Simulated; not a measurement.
# Ca2Al4, PBE: a self-consistent calculation at fixed positions

Program: an electronic-structure code (development build), plane waves with its own PAW datasets. The cell is disordered. It was generated, and needn't be a real material.

## Input

Lengths are in Å, energies in eV and positions fractional. Keys for the starting density, mixing and convergence are left out.

```yaml
crystal:
  lattice:
    - [4.650399, 0.296769, -0.394044]
    - [0.572247, 4.94776, 0.079831]
    - [0.478473, -0.264245, 5.623092]
  atoms:
    - { symbol: Ca, position: [0.477865, 0.505176, 0.888462] }
    - { symbol: Ca, position: [0.058478, 0.069626, 0.804246] }
    - { symbol: Al, position: [0.985111, 0.290993, 0.332988] }
    - { symbol: Al, position: [0.206079, 0.759629, 0.317449] }
    - { symbol: Al, position: [0.588607, 0.994503, 0.116382] }
    - { symbol: Al, position: [0.702993, 0.782424, 0.511756] }
kpoints:
  mp_grid: { grid: [4, 4, 3], shift: [0.0, 0.0, 0.0] }
magnetization:
  spin_polarized: false
scf:
  occupations: { method: fermi_dirac }
  lower_state_search: "off"
hamiltonian:
  pseudopotentials: { kind: paw }
  xc: pbe
basis:
  ecutwfc: 420
```

## Result

- Free energy: -5782.2381 eV per cell, -963.7064 eV per atom (its zero depends on the PAW datasets)
- Energy extrapolated to zero smearing: -5782.1776 eV per cell
- Valence electrons: 32
- k-points at the start of the run: 26
- Spin: not polarised

Electrons near each atom are the smooth valence density's integral over a sphere (radii in Å: Ca 1.40, Al 1.40). The spheres may overlap, only waves up to 11 Å⁻¹ are summed, and the values aren't ionic charges.

| Atom | Electrons |
|---|---|
| Ca 1 | 8.62 |
| Ca 2 | 8.65 |
| Al 3 | 2.01 |
| Al 4 | 2.22 |
| Al 5 | 2.20 |
| Al 6 | 2.19 |

Long-wave Fourier components of the smooth valence density, as the integral over the cell of the density times exp(-iG·r), in electrons:

| h k l | d, Å | Re | Im |
|---|---|---|---|
| 0 0 1 | 5.648 | 6.71 | 8.28 |
| 0 1 0 | 4.903 | 1.04 | -1.21 |
| 1 0 0 | 4.604 | -0.28 | -2.73 |
| 0 1 -1 | 3.741 | -4.80 | -2.67 |
| 1 1 0 | 3.696 | 10.0 | -4.46 |
| 0 1 1 | 3.665 | 0.10 | -0.72 |
| 1 0 1 | 3.570 | -1.59 | -0.60 |
| 1 0 -1 | 3.567 | -5.92 | -2.66 |
| 1 1 -1 | 3.114 | 2.37 | -7.69 |
| 1 -1 0 | 3.095 | 10.7 | 2.30 |
| 1 1 1 | 3.072 | 8.99 | 6.79 |
| 0 0 2 | 2.824 | -3.03 | 8.61 |
| 1 -1 1 | 2.730 | 4.59 | 9.38 |
| 1 -1 -1 | 2.699 | 5.83 | -7.81 |

This state isn't known to be the ground state.
